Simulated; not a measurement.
# H6FeLa2, PBE: a self-consistent calculation at fixed positions

Program: an electronic-structure code (development build), plane waves with its own PAW datasets. The cell is a known structure type with other elements put in, then strained and with its atoms displaced. It was generated, and needn't be a real material.

## Input

Lengths are in Å, energies in eV and positions fractional. Keys for the starting density, mixing and convergence are left out.

```yaml
crystal:
  lattice:
    - [0.142885, 3.548921, 3.665405]
    - [3.64178, 0.028873, 3.779416]
    - [3.535346, 3.556498, 0.135308]
  atoms:
    - { symbol: H, position: [0.747313, 0.251, 0.249075] }
    - { symbol: H, position: [0.265141, 0.762039, 0.209032] }
    - { symbol: H, position: [0.227491, 0.775416, 0.770769] }
    - { symbol: H, position: [0.773503, 0.249664, 0.7308] }
    - { symbol: H, position: [0.23798, 0.246476, 0.738301] }
    - { symbol: H, position: [0.756678, 0.754784, 0.265665] }
    - { symbol: Fe, position: [0.005798, 0.973246, 0.000196] }
    - { symbol: La, position: [0.247253, 0.24191, 0.267014] }
    - { symbol: La, position: [0.745291, 0.740064, 0.749256] }
kpoints:
  mp_grid: { grid: [5, 4, 5], shift: [0.0, 0.5, 0.5] }
magnetization:
  spin_polarized: false
scf:
  occupations: { method: fermi_dirac }
  lower_state_search: "off"
hamiltonian:
  pseudopotentials: { kind: paw }
  xc: pbe
basis:
  ecutwfc: 420
```

## Result

- Free energy: -17079.4552 eV per cell, -1897.7172 eV per atom (its zero depends on the PAW datasets)
- Energy extrapolated to zero smearing: -17079.3963 eV per cell
- Valence electrons: 44
- k-points at the start of the run: 50
- Spin: not polarised

Electrons near each atom are the smooth valence density's integral over a sphere (radii in Å: H 0.66, Fe 1.40, La 1.40). The spheres may overlap, only waves up to 11 Å⁻¹ are summed, and the values aren't ionic charges.

| Atom | Electrons |
|---|---|
| H 1 | 0.65 |
| H 2 | 0.70 |
| H 3 | 0.75 |
| H 4 | 0.67 |
| H 5 | 0.67 |
| H 6 | 0.69 |
| Fe 7 | 16.43 |
| La 8 | 8.34 |
| La 9 | 8.34 |

Long-wave Fourier components of the smooth valence density, as its integral over the cell times exp(-iG·r), in electrons:

| h k l | d, Å | Re | Im |
|---|---|---|---|
| 1 1 1 | 4.236 | 14.7 | 1.79 |
| 0 1 0 | 4.191 | 13.4 | 2.24 |
| 0 0 1 | 4.031 | 12.6 | 0.04 |
| 1 0 0 | 4.018 | 13.4 | -0.49 |
| 1 1 0 | 3.648 | 3.48 | 0.54 |
| 1 0 1 | 3.538 | 3.81 | -0.27 |
| 0 1 1 | 3.511 | 3.70 | 2.51 |
| 1 2 1 | 2.622 | 15.0 | 3.86 |
| 2 1 1 | 2.547 | 14.9 | 1.38 |
| 0 1 -1 | 2.533 | 14.6 | 2.61 |
| 1 1 2 | 2.505 | 14.4 | 1.09 |
| 1 -1 0 | 2.480 | 14.2 | -2.33 |
| 1 0 -1 | 2.446 | 14.0 | -0.56 |
| 2 2 1 | 2.235 | 8.44 | 2.36 |

This state isn't known to be the ground state.
